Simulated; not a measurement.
# TiBe15O16, PBE: a self-consistent calculation at fixed positions

Program: an electronic-structure code (development build), plane waves with its own PAW datasets. The cell is a crystal's, with a point defect. It was generated, and needn't be a real material.

## Input

Lengths are in Å, energies in eV and positions fractional. Keys for the starting density, mixing and convergence are left out.

```yaml
crystal:
  lattice:
    - [5.40428125, 0.0, 0.0]
    - [-2.70214063, 4.68024485, 0.0]
    - [0.0, 0.0, 8.72791422]
  atoms:
    - { symbol: Ti, position: [0.166666667, 0.833333333, 0.0], spin: -1.0 }
    - { symbol: Be, position: [0.166666667, 0.833333333, 0.5] }
    - { symbol: Be, position: [0.166666667, 0.333333333, 0.0] }
    - { symbol: Be, position: [0.166666667, 0.333333333, 0.5] }
    - { symbol: Be, position: [0.666666667, 0.833333333, 0.0] }
    - { symbol: Be, position: [0.666666667, 0.833333333, 0.5] }
    - { symbol: Be, position: [0.666666667, 0.333333333, 0.0] }
    - { symbol: Be, position: [0.666666667, 0.333333333, 0.5] }
    - { symbol: Be, position: [0.333333333, 0.666666667, 0.25] }
    - { symbol: Be, position: [0.333333333, 0.666666667, 0.75] }
    - { symbol: Be, position: [0.333333333, 0.166666667, 0.25] }
    - { symbol: Be, position: [0.333333333, 0.166666667, 0.75] }
    - { symbol: Be, position: [0.833333333, 0.666666667, 0.25] }
    - { symbol: Be, position: [0.833333333, 0.666666667, 0.75] }
    - { symbol: Be, position: [0.833333333, 0.166666667, 0.25] }
    - { symbol: Be, position: [0.833333333, 0.166666667, 0.75] }
    - { symbol: O, position: [0.166666667, 0.833333333, 0.1895] }
    - { symbol: O, position: [0.166666667, 0.833333333, 0.6895] }
    - { symbol: O, position: [0.166666667, 0.333333333, 0.1895] }
    - { symbol: O, position: [0.166666667, 0.333333333, 0.6895] }
    - { symbol: O, position: [0.666666667, 0.833333333, 0.1895] }
    - { symbol: O, position: [0.666666667, 0.833333333, 0.6895] }
    - { symbol: O, position: [0.666666667, 0.333333333, 0.1895] }
    - { symbol: O, position: [0.666666667, 0.333333333, 0.6895] }
    - { symbol: O, position: [0.333333333, 0.666666667, 0.4395] }
    - { symbol: O, position: [0.333333333, 0.666666667, 0.9395] }
    - { symbol: O, position: [0.333333333, 0.166666667, 0.4395] }
    - { symbol: O, position: [0.333333333, 0.166666667, 0.9395] }
    - { symbol: O, position: [0.833333333, 0.666666667, 0.4395] }
    - { symbol: O, position: [0.833333333, 0.666666667, 0.9395] }
    - { symbol: O, position: [0.833333333, 0.166666667, 0.4395] }
    - { symbol: O, position: [0.833333333, 0.166666667, 0.9395] }
kpoints:
  mp_grid: { grid: [4, 4, 2], shift: [0.0, 0.0, 0.5] }
magnetization:
  spin_polarized: true
scf:
  occupations: { method: gaussian, width: 0.0496 }
  lower_state_search: "off"
hamiltonian:
  pseudopotentials: { kind: paw }
  xc: pbe
basis:
  ecutwfc: 420
total_charge: 1
```

## Result

- Free energy: -13020.0944 eV per cell, -406.8780 eV per atom (its zero depends on the PAW datasets)
- Valence electrons: 137
- Spin: collinear
- Total spin moment of the cell: about -1.0 μB

Electrons near each atom are the smooth valence density's integral over a sphere (radii in Å: Ti 1.40, Be 1.31, O 0.95). The spheres may overlap, only waves up to 11 Å⁻¹ are summed, and the values aren't ionic charges. The spin moments are the program's own, from other spheres that don't overlap.

| Atom | Electrons | Spin moment, μB |
|---|---|---|
| Ti 1 | 15.18 | -0.47 |
| Be 2 | 4.39 | 0.00 |
| Be 3 | 4.42 | -0.01 |
| Be 4 | 4.39 | 0.00 |
| Be 5 | 4.42 | -0.01 |
| Be 6 | 4.39 | 0.00 |
| Be 7 | 4.42 | -0.01 |
| Be 8 | 4.39 | 0.00 |
| Be 9 | 4.40 | 0.00 |
| Be 10 | 4.41 | 0.00 |
| Be 11 | 4.40 | 0.00 |
| Be 12 | 4.41 | 0.00 |
| Be 13 | 4.40 | 0.00 |
| Be 14 | 4.41 | 0.00 |
| Be 15 | 4.40 | 0.00 |
| Be 16 | 4.41 | 0.00 |
| O 17 | 6.08 | -0.01 |
| O 18 | 5.92 | 0.00 |
| O 19 | 5.92 | 0.00 |
| O 20 | 5.92 | 0.00 |
| O 21 | 5.92 | 0.00 |
| O 22 | 5.92 | 0.00 |
| O 23 | 5.92 | 0.00 |
| O 24 | 5.92 | 0.00 |
| O 25 | 5.92 | 0.00 |
| O 26 | 6.08 | 0.00 |
| O 27 | 5.92 | 0.00 |
| O 28 | 6.08 | 0.00 |
| O 29 | 5.92 | 0.00 |
| O 30 | 6.08 | 0.00 |
| O 31 | 5.92 | 0.00 |
| O 32 | 5.92 | 0.00 |

Long-wave Fourier components of the smooth valence density, as its integral over the cell times exp(-iG·r), in electrons:

| h k l | d, Å | Re | Im |
|---|---|---|---|
| 0 0 1 | 8.728 | 9.24 | -0.01 |
| 0 1 0 | 4.680 | 4.16 | 7.17 |
| 1 0 0 | 4.680 | 4.16 | -7.17 |
| 1 -1 0 | 4.680 | -4.16 | -7.17 |
| 0 0 2 | 4.364 | 8.14 | -0.03 |
| 0 1 1 | 4.125 | 4.00 | 6.94 |
| 0 1 -1 | 4.125 | 4.01 | 6.92 |
| 1 0 1 | 4.125 | 4.01 | -6.92 |
| 1 0 -1 | 4.125 | 4.00 | -6.94 |
| 1 -1 1 | 4.125 | -4.00 | -6.94 |
| 1 -1 -1 | 4.125 | -4.01 | -6.92 |
| 0 1 2 | 3.192 | 3.57 | 6.24 |
| 0 1 -2 | 3.192 | 3.61 | 6.18 |
| 1 0 2 | 3.192 | 3.61 | -6.18 |

This state isn't known to be the ground state.
